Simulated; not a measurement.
# S4Be4Ca2, PBE: a self-consistent calculation at fixed positions

Program: an electronic-structure code (development build), plane waves with its own PAW datasets. The cell is a known structure type with other elements put in, then strained and with its atoms displaced. It was generated, and needn't be a real material.

## Input

Lengths are in Å, energies in eV and positions fractional. Keys for the starting density, mixing and convergence are left out.

```yaml
crystal:
  lattice:
    - [-3.063231, 3.085799, 3.799116]
    - [3.075472, -3.073579, 3.799134]
    - [3.052311, 3.06266, -3.789238]
  atoms:
    - { symbol: S, position: [0.338277, 0.835357, 0.168182] }
    - { symbol: S, position: [0.822858, 0.671392, 0.49187] }
    - { symbol: S, position: [0.663369, 0.164314, 0.835396] }
    - { symbol: S, position: [0.168241, 0.32752, 0.494361] }
    - { symbol: Be, position: [0.878775, 0.381253, 0.256415] }
    - { symbol: Be, position: [0.37904, 0.118881, 0.505151] }
    - { symbol: Be, position: [0.126581, 0.615725, 0.742741] }
    - { symbol: Be, position: [0.615638, 0.873537, 0.497652] }
    - { symbol: Ca, position: [0.252711, 0.253708, 0.005634] }
    - { symbol: Ca, position: [0.748351, 0.740148, 0.990859] }
kpoints:
  mp_grid: { grid: [4, 4, 4], shift: [0.0, 0.5, 0.0] }
magnetization:
  spin_polarized: false
scf:
  occupations: { method: fermi_dirac, width: 0.0238 }
  lower_state_search: "off"
hamiltonian:
  pseudopotentials: { kind: paw }
  xc: pbe
basis:
  ecutwfc: 420
```

## Result

- Free energy: -7614.2389 eV per cell, -761.4239 eV per atom (its zero depends on the PAW datasets)
- Energy extrapolated to zero smearing: -7614.2350 eV per cell
- Valence electrons: 52
- k-points at the start of the run: 32
- Spin: not polarised

Electrons near each atom are the smooth valence density's integral over a sphere (radii in Å: S 1.32, Be 1.31, Ca 1.40). The spheres may overlap, only waves up to 11 Å⁻¹ are summed, and the values aren't ionic charges.

| Atom | Electrons |
|---|---|
| S 1 | 5.96 |
| S 2 | 5.91 |
| S 3 | 5.97 |
| S 4 | 5.94 |
| Be 5 | 3.63 |
| Be 6 | 3.76 |
| Be 7 | 3.47 |
| Be 8 | 3.85 |
| Ca 9 | 8.58 |
| Ca 10 | 8.58 |

Long-wave Fourier components of the smooth valence density, as its integral over the cell times exp(-iG·r), in electrons:

| h k l | d, Å | Re | Im |
|---|---|---|---|
| 1 0 0 | 4.787 | -0.78 | 0.08 |
| 0 1 0 | 4.777 | -0.36 | 0.00 |
| 0 1 -1 | 4.772 | -0.24 | -0.27 |
| 1 0 -1 | 4.762 | 0.51 | 0.17 |
| 1 -1 0 | 4.348 | 8.33 | -0.10 |
| 0 0 1 | 4.332 | 7.87 | -0.23 |
| 1 1 -1 | 3.799 | 4.71 | -0.02 |
| 1 -1 1 | 3.074 | 5.73 | -0.31 |
| 1 -1 -1 | 3.064 | 5.72 | -0.36 |
| 1 1 0 | 2.863 | -14.6 | -0.39 |
| 0 2 -1 | 2.861 | -14.1 | -0.51 |
| 2 0 -1 | 2.861 | -14.1 | 0.28 |
| 1 1 -2 | 2.850 | -14.1 | 0.33 |
| 2 -1 0 | 2.588 | 5.10 | 0.21 |

This state isn't known to be the ground state.
